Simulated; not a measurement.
# In2Ca4Al2, a composed functional: a self-consistent calculation at fixed positions

Program: an electronic-structure code (development build), plane waves with its own PAW datasets. The cell is a known structure type with other elements put in, at an estimated volume, with no exact symmetry. It was generated, and needn't be a real material.

## Input

Lengths are in Å, energies in eV and positions fractional. Keys for the starting density, mixing and convergence are left out.

```yaml
crystal:
  lattice:
    - [3.67699297, 0.02140866, 0.06873952]
    - [1.77726329, -10.31420058, 0.18395195]
    - [-0.09670575, 0.07357717, -5.07045867]
  atoms:
    - { symbol: In, position: [0.021117, 0.92185, 0.744502] }
    - { symbol: In, position: [0.97425, 0.087632, 0.243192] }
    - { symbol: Ca, position: [0.219017, 0.561766, 0.739923] }
    - { symbol: Ca, position: [0.761145, 0.434612, 0.244487] }
    - { symbol: Al, position: [0.812711, 0.395422, 0.761624] }
    - { symbol: Al, position: [0.200822, 0.598709, 0.250964] }
    - { symbol: Ca, position: [0.386008, 0.239393, 0.750497] }
    - { symbol: Ca, position: [0.627177, 0.758231, 0.249197] }
kpoints:
  mp_grid: { grid: [5, 2, 4], shift: [0.5, 0.5, 0.0] }
magnetization:
  spin_polarized: false
scf:
  occupations: { method: fermi_dirac }
  lower_state_search: "off"
hamiltonian:
  pseudopotentials: { kind: paw }
  xc:
    exchange: { pbe: { weight: 1.0, kappa: 1.16, mu: 0.1481 } }
    correlation: pbesol
basis:
  ecutwfc: 420
```

## Result

- Free energy: -19358.8649 eV per cell, -2419.8581 eV per atom (its zero depends on the PAW datasets)
- Energy extrapolated to zero smearing: -19358.7504 eV per cell
- Valence electrons: 72
- k-points at the start of the run: 20
- Spin: not polarised

Electrons near each atom are the smooth valence density's integral over a sphere (radii in Å: In 1.40, Ca 1.40, Al 1.40). The spheres may overlap, only waves up to 11 Å⁻¹ are summed, and the values aren't ionic charges.

| Atom | Electrons |
|---|---|
| In 1 | 11.38 |
| In 2 | 11.38 |
| Ca 3 | 8.96 |
| Ca 4 | 8.97 |
| Al 5 | 2.56 |
| Al 6 | 2.56 |
| Ca 7 | 8.72 |
| Ca 8 | 8.69 |

Long-wave Fourier components of the smooth valence density, as its integral over the cell times exp(-iG·r), in electrons:

| h k l | d, Å | Re | Im |
|---|---|---|---|
| 0 1 0 | 10.321 | 0.84 | -0.91 |
| 0 2 0 | 5.160 | 7.21 | -0.58 |
| 0 0 1 | 5.066 | 0.05 | -0.01 |
| 0 1 -1 | 4.601 | -0.81 | -1.16 |
| 0 1 1 | 4.496 | 1.10 | -0.35 |
| 0 2 -1 | 3.669 | 6.20 | -1.09 |
| 1 0 0 | 3.626 | 10.5 | 0.71 |
| 1 1 0 | 3.610 | 10.9 | 0.30 |
| 0 2 1 | 3.563 | -6.32 | 0.99 |
| 0 3 0 | 3.440 | -6.06 | -0.17 |
| 1 -1 0 | 3.259 | 13.0 | -0.02 |
| 1 2 0 | 3.225 | 9.12 | -1.25 |
| 1 1 -1 | 3.001 | 23.1 | -0.33 |
| 1 0 -1 | 2.995 | -20.1 | 0.24 |

This state isn't known to be the ground state.
